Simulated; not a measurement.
# Cd16O16, a composed functional: a self-consistent calculation at fixed positions

Program: an electronic-structure code (development build), plane waves with its own PAW datasets. The cell is strained, with displaced atoms. It was generated, and needn't be a real material.

## Input

Lengths are in Å, energies in eV and positions fractional. Keys for the starting density, mixing and convergence are left out.

```yaml
crystal:
  lattice:
    - [-2.573049, 4.913888, 7.249706]
    - [7.230633, 4.533888, -2.326073]
    - [-2.609939, 4.815035, -2.362964]
  atoms:
    - { symbol: Cd, position: [0.016298, 0.036231, 0.001411] }
    - { symbol: Cd, position: [0.483408, 0.477512, 0.985854] }
    - { symbol: Cd, position: [0.753899, 0.751495, 0.51372] }
    - { symbol: Cd, position: [0.008938, 0.4944, 0.487092] }
    - { symbol: Cd, position: [0.113423, 0.845646, 0.511836] }
    - { symbol: Cd, position: [0.234477, 0.258093, 0.486171] }
    - { symbol: Cd, position: [0.393151, 0.159346, 0.999174] }
    - { symbol: Cd, position: [0.483182, 0.000102, 0.491214] }
    - { symbol: Cd, position: [0.615531, 0.342061, 0.518623] }
    - { symbol: Cd, position: [0.754879, 0.248286, 0.966378] }
    - { symbol: Cd, position: [0.911894, 0.638548, 0.030473] }
    - { symbol: Cd, position: [0.147268, 0.350592, 0.954509] }
    - { symbol: Cd, position: [0.227409, 0.724982, 0.941582] }
    - { symbol: Cd, position: [0.359552, 0.579548, 0.456613] }
    - { symbol: Cd, position: [0.617333, 0.875674, 0.029714] }
    - { symbol: Cd, position: [0.875559, 0.147158, 0.506558] }
    - { symbol: O, position: [0.340597, 0.360176, 0.771861] }
    - { symbol: O, position: [0.695908, 0.480542, 0.753727] }
    - { symbol: O, position: [0.875782, 0.86785, 0.756939] }
    - { symbol: O, position: [0.012436, 0.752409, 0.216624] }
    - { symbol: O, position: [0.137222, 0.122019, 0.25827] }
    - { symbol: O, position: [0.242176, 0.997442, 0.733473] }
    - { symbol: O, position: [0.370188, 0.874593, 0.250193] }
    - { symbol: O, position: [0.482141, 0.265505, 0.230928] }
    - { symbol: O, position: [0.616431, 0.658981, 0.248278] }
    - { symbol: O, position: [0.750402, 0.986228, 0.267661] }
    - { symbol: O, position: [0.891514, 0.38583, 0.200598] }
    - { symbol: O, position: [0.991991, 0.240932, 0.74747] }
    - { symbol: O, position: [0.115298, 0.6245, 0.735039] }
    - { symbol: O, position: [0.210544, 0.516955, 0.271181] }
    - { symbol: O, position: [0.504022, 0.740186, 0.772386] }
    - { symbol: O, position: [0.628482, 0.121126, 0.74204] }
kpoints:
  mp_grid: { grid: [2, 2, 3], shift: [0.5, 0.5, 0.5] }
magnetization:
  spin_polarized: false
scf:
  occupations: { method: gaussian, width: 0.0104 }
  lower_state_search: "off"
hamiltonian:
  pseudopotentials: { kind: paw }
  xc:
    exchange: { pbe: { weight: 1.0, kappa: 0.822, mu: 0.115 } }
    correlation: pbe
basis:
  ecutwfc: 420
```

## Result

- Free energy: -139608.9697 eV per cell, -4362.7803 eV per atom (its zero depends on the PAW datasets)
- Energy extrapolated to zero smearing: -139608.9697 eV per cell
- Valence electrons: 416
- k-points at the start of the run: 6
- Spin: not polarised

Electrons near each atom are the smooth valence density's integral over a sphere (radii in Å: Cd 1.40, O 0.95). The spheres may overlap, only waves up to 11 Å⁻¹ are summed, and the values aren't ionic charges.

| Atom | Electrons |
|---|---|
| Cd 1 | 18.66 |
| Cd 2 | 18.85 |
| Cd 3 | 18.59 |
| Cd 4 | 18.91 |
| Cd 5 | 18.68 |
| Cd 6 | 18.73 |
| Cd 7 | 18.82 |
| Cd 8 | 18.58 |
| Cd 9 | 18.67 |
| Cd 10 | 18.64 |
| Cd 11 | 19.00 |
| Cd 12 | 19.19 |
| Cd 13 | 18.82 |
| Cd 14 | 18.80 |
| Cd 15 | 18.71 |
| Cd 16 | 18.65 |
| O 17 | 5.72 |
| O 18 | 5.53 |
| O 19 | 5.46 |
| O 20 | 5.62 |
| O 21 | 5.53 |
| O 22 | 5.48 |
| O 23 | 5.46 |
| O 24 | 5.58 |
| O 25 | 5.48 |
| O 26 | 5.47 |
| O 27 | 5.47 |
| O 28 | 5.60 |
| O 29 | 5.63 |
| O 30 | 5.66 |
| O 31 | 5.44 |
| O 32 | 5.54 |

Long-wave Fourier components of the smooth valence density, as its integral over the cell times exp(-iG·r), in electrons:

| h k l | d, Å | Re | Im |
|---|---|---|---|
| 1 0 0 | 8.654 | 6.91 | -14.3 |
| 0 1 0 | 8.534 | -7.64 | -15.5 |
| 1 -1 0 | 6.842 | 0.69 | 5.33 |
| 0 0 1 | 5.658 | 0.52 | 7.02 |
| 1 1 0 | 5.521 | -4.35 | 25.0 |
| 1 0 1 | 5.481 | -1.96 | 1.44 |
| 0 1 1 | 5.248 | 9.99 | -5.02 |
| 1 1 1 | 4.763 | 1.34 | 18.6 |
| 1 -1 1 | 4.474 | 10.9 | -4.52 |
| 2 0 0 | 4.327 | 9.43 | -11.9 |
| 0 1 -1 | 4.318 | -9.04 | -2.70 |
| 0 2 0 | 4.267 | -26.2 | -1.60 |
| 1 -1 -1 | 4.255 | 4.97 | 1.01 |
| 2 -1 0 | 4.237 | -7.06 | -5.41 |

This state isn't known to be the ground state.
